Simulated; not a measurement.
# La6In2Ru6, a composed functional: a self-consistent calculation at fixed positions

Program: an electronic-structure code (development build), plane waves with its own PAW datasets. The cell is disordered. It was generated, and needn't be a real material.

## Input

Lengths are in Å, energies in eV and positions fractional. Keys for the starting density, mixing and convergence are left out.

```yaml
crystal:
  lattice:
    - [8.79592, -1.718038, -0.114359]
    - [1.022637, 6.384356, 0.431622]
    - [0.671565, -1.375721, 6.105233]
  atoms:
    - { symbol: La, position: [0.282612, 0.630732, 0.447285] }
    - { symbol: La, position: [0.639952, 0.934983, 0.339267] }
    - { symbol: La, position: [0.636755, 0.401358, 0.16375] }
    - { symbol: La, position: [0.858335, 0.733486, 0.898423] }
    - { symbol: La, position: [0.531554, 0.976275, 0.862943] }
    - { symbol: La, position: [0.990853, 0.280729, 0.203659] }
    - { symbol: In, position: [0.340602, 0.138171, 0.462046] }
    - { symbol: In, position: [0.86147, 0.098975, 0.660494] }
    - { symbol: Ru, position: [0.4069, 0.550595, 0.925795] }
    - { symbol: Ru, position: [0.147229, 0.716497, 0.061253] }
    - { symbol: Ru, position: [0.083811, 0.365513, 0.727641] }
    - { symbol: Ru, position: [0.94934, 0.721801, 0.421122] }
    - { symbol: Ru, position: [0.205695, 0.033365, 0.834214] }
    - { symbol: Ru, position: [0.639348, 0.529584, 0.627395] }
kpoints:
  mp_grid: { grid: [2, 3, 3], shift: [0.5, 0.0, 0.5] }
magnetization:
  spin_polarized: false
scf:
  occupations: { method: fermi_dirac, width: 0.0169 }
  lower_state_search: "off"
hamiltonian:
  pseudopotentials: { kind: paw }
  xc: { exchange: { rpw86: 0.42, slater: 0.58 }, correlation: lyp }
basis:
  ecutwfc: 420
```

## Result

- Free energy: -82550.3318 eV per cell, -5896.4523 eV per atom (its zero depends on the PAW datasets)
- Energy extrapolated to zero smearing: -82550.3205 eV per cell
- Valence electrons: 188
- k-points at the start of the run: 9
- Spin: not polarised

Electrons near each atom are the smooth valence density's integral over a sphere (radii in Å: La 1.40, In 1.40, Ru 1.40). The spheres may overlap, only waves up to 11 Å⁻¹ are summed, and the values aren't ionic charges.

| Atom | Electrons |
|---|---|
| La 1 | 8.27 |
| La 2 | 8.41 |
| La 3 | 8.40 |
| La 4 | 8.41 |
| La 5 | 8.37 |
| La 6 | 8.23 |
| In 7 | 11.60 |
| In 8 | 11.69 |
| Ru 9 | 14.94 |
| Ru 10 | 15.02 |
| Ru 11 | 14.99 |
| Ru 12 | 14.96 |
| Ru 13 | 14.98 |
| Ru 14 | 14.94 |

Long-wave Fourier components of the smooth valence density, as its integral over the cell times exp(-iG·r), in electrons:

| h k l | d, Å | Re | Im |
|---|---|---|---|
| 1 0 0 | 8.880 | 11.4 | -11.8 |
| 0 1 0 | 6.421 | -11.0 | 12.3 |
| 0 0 1 | 6.184 | -1.80 | 23.9 |
| 1 0 1 | 5.418 | 3.04 | -15.7 |
| 1 -1 0 | 5.246 | 6.62 | -4.81 |
| 1 1 0 | 5.161 | 1.91 | -0.10 |
| 1 0 -1 | 4.789 | -8.74 | -16.3 |
| 0 1 -1 | 4.776 | -15.5 | 6.57 |
| 2 0 0 | 4.440 | 2.14 | -10.0 |
| 1 -1 1 | 4.422 | -18.8 | 23.1 |
| 0 1 1 | 4.189 | 7.42 | 10.6 |
| 1 1 -1 | 4.020 | -3.05 | 0.13 |
| 1 1 1 | 3.908 | 37.6 | -0.54 |
| 2 0 1 | 3.853 | 4.60 | -17.0 |

This state isn't known to be the ground state.
